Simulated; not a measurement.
# Pt4Ga4, r2SCAN: a self-consistent calculation at fixed positions

Program: an electronic-structure code (development build), plane waves with its own PAW datasets. The cell is a known structure type with other elements put in, then strained and with its atoms displaced. It was generated, and needn't be a real material.

## Input

Lengths are in Å, energies in eV and positions fractional. Keys for the starting density, mixing and convergence are left out.

```yaml
crystal:
  lattice:
    - [4.88652, 0.038995, 0.013354]
    - [0.038995, 4.925113, 0.021793]
    - [0.013354, 0.021793, 5.080509]
  atoms:
    - { symbol: Pt, position: [0.394098, 0.380865, 0.410324] }
    - { symbol: Pt, position: [0.082564, 0.610109, 0.900201] }
    - { symbol: Pt, position: [0.883242, 0.111962, 0.574241] }
    - { symbol: Pt, position: [0.621193, 0.897812, 0.086797] }
    - { symbol: Ga, position: [0.098903, 0.074612, 0.09244] }
    - { symbol: Ga, position: [0.397326, 0.913884, 0.593685] }
    - { symbol: Ga, position: [0.538485, 0.418726, 0.917908] }
    - { symbol: Ga, position: [0.909327, 0.597398, 0.407609] }
kpoints:
  mp_grid: { grid: [4, 4, 4], shift: [0.5, 0.0, 0.5] }
magnetization:
  spin_polarized: false
scf:
  occupations: { method: fermi_dirac }
  lower_state_search: "off"
hamiltonian:
  pseudopotentials: { kind: paw }
  xc: r2scan
basis:
  ecutwfc: 500
```

## Result

- Free energy: -65313.0491 eV per cell, -8164.1311 eV per atom (its zero depends on the PAW datasets)
- Energy extrapolated to zero smearing: -65313.0174 eV per cell
- Valence electrons: 124
- k-points at the start of the run: 32
- Spin: not polarised

Electrons near each atom are the smooth valence density's integral over a sphere (radii in Å: Pt 1.40, Ga 1.40). The spheres may overlap, only waves up to 11 Å⁻¹ are summed, and the values aren't ionic charges.

| Atom | Electrons |
|---|---|
| Pt 1 | 17.13 |
| Pt 2 | 17.12 |
| Pt 3 | 17.11 |
| Pt 4 | 17.14 |
| Ga 5 | 12.30 |
| Ga 6 | 12.27 |
| Ga 7 | 12.31 |
| Ga 8 | 12.30 |

Long-wave Fourier components of the smooth valence density, as its integral over the cell times exp(-iG·r), in electrons:

| h k l | d, Å | Re | Im |
|---|---|---|---|
| 0 0 1 | 5.080 | -0.69 | -0.79 |
| 0 1 0 | 4.925 | 1.54 | 0.30 |
| 1 0 0 | 4.886 | 0.23 | -0.83 |
| 0 1 1 | 3.551 | -1.92 | 8.79 |
| 1 0 1 | 3.531 | 1.17 | 1.50 |
| 0 1 -1 | 3.521 | 1.06 | 11.9 |
| 1 0 -1 | 3.512 | -3.08 | -3.20 |
| 1 1 0 | 3.496 | -1.81 | 10.9 |
| 1 -1 0 | 3.441 | 3.09 | 2.93 |
| 1 1 1 | 2.894 | -2.05 | 14.0 |
| 1 1 -1 | 2.867 | -1.07 | -9.98 |
| 1 -1 -1 | 2.852 | 3.68 | 14.7 |
| 1 -1 1 | 2.846 | 2.78 | -14.5 |
| 0 0 2 | 2.540 | 30.4 | 0.95 |

This state isn't known to be the ground state.
